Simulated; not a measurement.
# La2Co2O6, r2SCAN: a self-consistent calculation at fixed positions

Program: an electronic-structure code (development build), plane waves with its own PAW datasets. The cell matches entry 4124852 of the Crystallography Open Database, at 0.981 times its volume per atom.

## Input

Lengths are in Å, energies in eV and positions fractional. Keys for the starting density, mixing and convergence are left out.

```yaml
crystal:
  lattice:
    - [3.79594948, 0.0, 0.0]
    - [0.0, 7.59189895, 0.0]
    - [0.0, 0.0, 3.79594948]
  atoms:
    - { symbol: La, position: [0.0, 0.0, 0.0], spin: 0.0 }
    - { symbol: La, position: [0.0, 0.5, 0.0], spin: 0.0 }
    - { symbol: Co, position: [0.5, 0.25, 0.5], spin: 3.0 }
    - { symbol: Co, position: [0.5, 0.75, 0.5], spin: 3.0 }
    - { symbol: O, position: [0.5, 0.25, 0.0], spin: 0.0 }
    - { symbol: O, position: [0.5, 0.75, 0.0], spin: 0.0 }
    - { symbol: O, position: [0.0, 0.25, 0.5], spin: 0.0 }
    - { symbol: O, position: [0.0, 0.75, 0.5], spin: 0.0 }
    - { symbol: O, position: [0.5, 0.0, 0.5], spin: 0.0 }
    - { symbol: O, position: [0.5, 0.5, 0.5], spin: 0.0 }
kpoints:
  mp_grid: { grid: [5, 3, 5], shift: [0.5, 0.0, 0.5] }
magnetization:
  spin_polarized: true
scf:
  occupations: { method: gaussian, width: 0.0195 }
hamiltonian:
  pseudopotentials: { kind: paw }
  xc: r2scan
basis:
  ecutwfc: 500
```

## Result

- Free energy: -26213.6063 eV per cell, -2621.3606 eV per atom (its zero depends on the PAW datasets)
- Energy extrapolated to zero smearing: -26213.6063 eV per cell
- Valence electrons: 92
- k-points at the start of the run: 38 (the crystal's symmetry wasn't imposed)
- Spin: collinear, with every site's spin moment under 0.01 μB

Electrons near each atom are the smooth valence density's integral over a sphere (radii in Å: La 1.40, Co 1.39, O 0.95). The spheres may overlap, only waves up to 11 Å⁻¹ are summed, and the values aren't ionic charges.

| Atom | Electrons |
|---|---|
| La 1 | 8.15 |
| La 2 | 8.15 |
| Co 3 | 17.97 |
| Co 4 | 17.97 |
| O 5 | 5.77 |
| O 6 | 5.77 |
| O 7 | 5.77 |
| O 8 | 5.77 |
| O 9 | 5.77 |
| O 10 | 5.77 |

Long-wave Fourier components of the smooth valence density, as its integral over the cell times exp(-iG·r), in electrons:

| h k l | d, Å | Re | Im |
|---|---|---|---|
| 0 0 1 | 3.796 | -26.4 | 0.00 |
| 1 0 0 | 3.796 | -26.4 | 0.00 |
| 0 2 0 | 3.796 | -26.4 | 0.00 |
| 1 0 1 | 2.684 | 21.5 | 0.00 |
| 1 0 -1 | 2.684 | 21.5 | 0.00 |
| 0 2 1 | 2.684 | 21.5 | 0.00 |
| 0 2 -1 | 2.684 | 21.5 | 0.00 |
| 1 2 0 | 2.684 | 21.5 | 0.00 |
| 1 -2 0 | 2.684 | 21.5 | 0.00 |
| 1 2 1 | 2.192 | 3.95 | 0.00 |
| 1 2 -1 | 2.192 | 3.95 | 0.00 |
| 1 -2 1 | 2.192 | 3.95 | 0.00 |
| 1 -2 -1 | 2.192 | 3.95 | 0.00 |
| 0 0 2 | 1.898 | 37.3 | 0.00 |

This state isn't known to be the ground state.
